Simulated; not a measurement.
# Be3LiK, r2SCAN: a self-consistent calculation at fixed positions

Program: an electronic-structure code (development build), plane waves with its own PAW datasets. The cell is a known structure type with other elements put in, at an estimated volume. It was generated, and needn't be a real material.

## Input

Lengths are in Å, energies in eV and positions fractional. Keys for the starting density, mixing and convergence are left out.

```yaml
crystal:
  lattice:
    - [3.987219, 0.0, 0.0]
    - [0.0, 3.987219, 0.0]
    - [0.0, 0.0, 3.987219]
  atoms:
    - { symbol: Be, position: [0.5, 0.0, 0.0] }
    - { symbol: Be, position: [0.0, 0.5, 0.0] }
    - { symbol: Be, position: [0.0, 0.0, 0.5] }
    - { symbol: Li, position: [0.0, 0.0, 0.0] }
    - { symbol: K, position: [0.5, 0.5, 0.5] }
kpoints:
  mp_grid: { grid: [5, 5, 5], shift: [0.5, 0.5, 0.5] }
magnetization:
  spin_polarized: false
scf:
  occupations: { method: fermi_dirac }
  lower_state_search: "off"
hamiltonian:
  pseudopotentials: { kind: paw }
  xc: r2scan
basis:
  ecutwfc: 500
```

## Result

- Free energy: -2020.3695 eV per cell, -404.0739 eV per atom (its zero depends on the PAW datasets)
- Energy extrapolated to zero smearing: -2020.3397 eV per cell
- Valence electrons: 18
- k-points at the start of the run: 10
- Spin: not polarised

Electrons near each atom are the smooth valence density's integral over a sphere (radii in Å: Be 1.31, Li 1.40, K 1.40). The spheres may overlap, only waves up to 11 Å⁻¹ are summed, and the values aren't ionic charges.

| Atom | Electrons |
|---|---|
| Be 1 | 1.66 |
| Be 2 | 1.66 |
| Be 3 | 1.66 |
| Li 4 | 4.13 |
| K 5 | 8.14 |

Long-wave Fourier components of the smooth valence density, as its integral over the cell times exp(-iG·r), in electrons:

| h k l | d, Å | Re | Im |
|---|---|---|---|
| 0 0 1 | 3.987 | -2.90 | 0.00 |
| 0 1 0 | 3.987 | -2.90 | 0.00 |
| 1 0 0 | 3.987 | -2.90 | 0.00 |
| 0 1 1 | 2.819 | 6.30 | 0.00 |
| 0 1 -1 | 2.819 | 6.30 | 0.00 |
| 1 0 1 | 2.819 | 6.30 | 0.00 |
| 1 0 -1 | 2.819 | 6.30 | 0.00 |
| 1 1 0 | 2.819 | 6.30 | 0.00 |
| 1 -1 0 | 2.819 | 6.30 | 0.00 |
| 1 1 1 | 2.302 | -2.54 | 0.00 |
| 1 1 -1 | 2.302 | -2.54 | 0.00 |
| 1 -1 1 | 2.302 | -2.54 | 0.00 |
| 1 -1 -1 | 2.302 | -2.54 | 0.00 |
| 0 0 2 | 1.994 | 4.30 | 0.00 |

This state isn't known to be the ground state.
